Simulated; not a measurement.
# FeN, PBEsol: a self-consistent calculation at fixed positions

Program: an electronic-structure code (development build), plane waves with its own PAW datasets. The cell is a known structure type with other elements put in, at an estimated volume. It was generated, and needn't be a real material.

## Input

Lengths are in Å, energies in eV and positions fractional. Keys for the starting density, mixing and convergence are left out.

```yaml
crystal:
  lattice:
    - [0.0, 1.990386, 1.990386]
    - [1.990386, 0.0, 1.990386]
    - [1.990386, 1.990386, 0.0]
  atoms:
    - { symbol: Fe, position: [0.0, 0.0, 0.0] }
    - { symbol: "N", position: [0.5, 0.5, 0.5] }
kpoints:
  mp_grid: { grid: [8, 8, 8], shift: [0.0, 0.0, 0.0] }
magnetization:
  spin_polarized: false
scf:
  occupations: { method: fermi_dirac, width: 0.0193 }
  lower_state_search: "off"
hamiltonian:
  pseudopotentials: { kind: paw }
  xc: pbesol
basis:
  ecutwfc: 420
```

## Result

- Free energy: -4826.9315 eV per cell, -2413.4658 eV per atom (its zero depends on the PAW datasets)
- Energy extrapolated to zero smearing: -4826.9280 eV per cell
- Valence electrons: 21
- k-points at the start of the run: 29
- Spin: not polarised

Electrons near each atom are the smooth valence density's integral over a sphere (radii in Å: Fe 1.40, N 1.02). The spheres may overlap, only waves up to 11 Å⁻¹ are summed, and the values aren't ionic charges.

| Atom | Electrons |
|---|---|
| Fe 1 | 16.81 |
| N 2 | 5.01 |

Long-wave Fourier components of the smooth valence density, as its integral over the cell times exp(-iG·r), in electrons:

| h k l | d, Å | Re | Im |
|---|---|---|---|
| 0 1 0 | 2.298 | 6.99 | 0.00 |
| 1 0 0 | 2.298 | 6.99 | 0.00 |
| 0 0 1 | 2.298 | 6.99 | 0.00 |
| 1 1 1 | 2.298 | 6.99 | 0.00 |
| 1 1 0 | 1.990 | 10.3 | 0.00 |
| 0 1 1 | 1.990 | 10.3 | 0.00 |
| 1 0 1 | 1.990 | 10.3 | 0.00 |
| 1 -1 0 | 1.407 | 6.20 | 0.00 |
| 0 1 -1 | 1.407 | 6.20 | 0.00 |
| 1 0 -1 | 1.407 | 6.20 | 0.00 |
| 1 2 1 | 1.407 | 6.20 | 0.00 |
| 2 1 1 | 1.407 | 6.20 | 0.00 |
| 1 1 2 | 1.407 | 6.20 | 0.00 |
| 1 2 0 | 1.200 | 3.49 | 0.00 |

This state isn't known to be the ground state.
